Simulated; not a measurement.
# Ga4Ag4Ca4, a composed functional: a self-consistent calculation at fixed positions

Program: an electronic-structure code (development build), plane waves with its own PAW datasets. The cell is a known structure type with other elements put in, then strained and with its atoms displaced. It was generated, and needn't be a real material.

## Input

Lengths are in Å, energies in eV and positions fractional. Keys for the starting density, mixing and convergence are left out.

```yaml
crystal:
  lattice:
    - [7.426928, 0.000614, -0.000319]
    - [0.000383, 4.631534, -0.000461]
    - [-0.000339, -0.000786, 7.887575]
  atoms:
    - { symbol: Ga, position: [0.213383, 0.208872, 0.071653] }
    - { symbol: Ga, position: [0.308404, 0.710664, 0.643097] }
    - { symbol: Ga, position: [0.66222, 0.119458, 0.431085] }
    - { symbol: Ga, position: [0.852368, 0.755249, 0.925024] }
    - { symbol: Ag, position: [0.250056, 0.221688, 0.422428] }
    - { symbol: Ag, position: [0.218753, 0.690186, 0.922536] }
    - { symbol: Ag, position: [0.796954, 0.250147, 0.113794] }
    - { symbol: Ag, position: [0.737377, 0.719364, 0.552952] }
    - { symbol: Ca, position: [0.042726, 0.30517, 0.734562] }
    - { symbol: Ca, position: [0.518218, 0.681576, 0.161119] }
    - { symbol: Ca, position: [0.446923, 0.243985, 0.807985] }
    - { symbol: Ca, position: [0.95717, 0.821036, 0.317181] }
kpoints:
  mp_grid: { grid: [3, 4, 3], shift: [0.5, 0.5, 0.5] }
magnetization:
  spin_polarized: false
scf:
  occupations: { method: fermi_dirac, width: 0.1005 }
  lower_state_search: "off"
hamiltonian:
  pseudopotentials: { kind: paw }
  xc: { exchange: { slater: 0.49, rpbe: 0.51 }, correlation: lyp }
basis:
  ecutwfc: 420
```

## Result

- Free energy: -52082.2714 eV per cell, -4340.1893 eV per atom (its zero depends on the PAW datasets)
- Energy extrapolated to zero smearing: -52082.1624 eV per cell
- Valence electrons: 168
- k-points at the start of the run: 18
- Spin: not polarised

Electrons near each atom are the smooth valence density's integral over a sphere (radii in Å: Ga 1.40, Ag 1.40, Ca 1.40). The spheres may overlap, only waves up to 11 Å⁻¹ are summed, and the values aren't ionic charges.

| Atom | Electrons |
|---|---|
| Ga 1 | 12.10 |
| Ga 2 | 12.15 |
| Ga 3 | 12.27 |
| Ga 4 | 11.91 |
| Ag 5 | 18.04 |
| Ag 6 | 18.43 |
| Ag 7 | 18.13 |
| Ag 8 | 18.30 |
| Ca 9 | 8.59 |
| Ca 10 | 8.47 |
| Ca 11 | 8.60 |
| Ca 12 | 8.62 |

Long-wave Fourier components of the smooth valence density, as its integral over the cell times exp(-iG·r), in electrons:

| h k l | d, Å | Re | Im |
|---|---|---|---|
| 0 0 1 | 7.888 | 3.18 | 0.30 |
| 1 0 0 | 7.427 | 6.45 | -5.47 |
| 1 0 -1 | 5.407 | -2.20 | -8.05 |
| 1 0 1 | 5.407 | 29.0 | -9.03 |
| 0 1 0 | 4.631 | 0.30 | 1.30 |
| 0 1 -1 | 3.994 | 14.6 | 12.8 |
| 0 1 1 | 3.994 | -33.6 | -13.9 |
| 0 0 2 | 3.944 | 28.0 | 0.98 |
| 1 1 0 | 3.930 | -10.3 | 8.68 |
| 1 -1 0 | 3.930 | 10.5 | 6.12 |
| 2 0 0 | 3.713 | -55.2 | 5.84 |
| 1 1 -1 | 3.518 | 28.7 | 2.03 |
| 1 -1 1 | 3.518 | -17.6 | -8.01 |
| 1 1 1 | 3.517 | 17.1 | -3.07 |

This state isn't known to be the ground state.
